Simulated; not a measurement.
# PS, a composed functional: a self-consistent calculation at fixed positions

Program: an electronic-structure code (development build), plane waves with its own PAW datasets. The cell is a known structure type with other elements put in, at an estimated volume. It was generated, and needn't be a real material.

## Input

Lengths are in Å, energies in eV and positions fractional. Keys for the starting density, mixing and convergence are left out.

```yaml
crystal:
  lattice:
    - [0.0, 2.538781, 2.538781]
    - [2.538781, 0.0, 2.538781]
    - [2.538781, 2.538781, 0.0]
  atoms:
    - { symbol: P, position: [0.0, 0.0, 0.0] }
    - { symbol: S, position: [0.5, 0.5, 0.5] }
kpoints:
  mp_grid: { grid: [6, 6, 6], shift: [0.0, 0.0, 0.0] }
magnetization:
  spin_polarized: false
scf:
  occupations: { method: gaussian, width: 0.0415 }
  lower_state_search: "off"
hamiltonian:
  pseudopotentials: { kind: paw }
  xc: { exchange: r2scan, correlation: pbe }
basis:
  ecutwfc: 500
```

## Result

- Free energy: -1663.9524 eV per cell, -831.9762 eV per atom (its zero depends on the PAW datasets)
- Energy extrapolated to zero smearing: -1663.9519 eV per cell
- Valence electrons: 11
- k-points at the start of the run: 16
- Spin: not polarised

Electrons near each atom are the smooth valence density's integral over a sphere (radii in Å: P 1.39, S 1.32). The spheres may overlap, only waves up to 11 Å⁻¹ are summed, and the values aren't ionic charges.

| Atom | Electrons |
|---|---|
| P 1 | 4.35 |
| S 2 | 5.31 |

Long-wave Fourier components of the smooth valence density, as its integral over the cell times exp(-iG·r), in electrons:

| h k l | d, Å | Re | Im |
|---|---|---|---|
| 1 1 1 | 2.932 | -0.84 | 0.00 |
| 0 0 1 | 2.932 | -0.84 | 0.00 |
| 0 1 0 | 2.932 | -0.84 | 0.00 |
| 1 0 0 | 2.932 | -0.84 | 0.00 |
| 0 1 1 | 2.539 | 2.88 | 0.00 |
| 1 0 1 | 2.539 | 2.88 | 0.00 |
| 1 1 0 | 2.539 | 2.88 | 0.00 |
| 1 1 2 | 1.795 | 0.41 | 0.00 |
| 1 2 1 | 1.795 | 0.41 | 0.00 |
| 1 -1 0 | 1.795 | 0.41 | 0.00 |
| 2 1 1 | 1.795 | 0.41 | 0.00 |
| 0 1 -1 | 1.795 | 0.41 | 0.00 |
| 1 0 -1 | 1.795 | 0.41 | 0.00 |
| 0 1 2 | 1.531 | -0.16 | 0.00 |

This state isn't known to be the ground state.
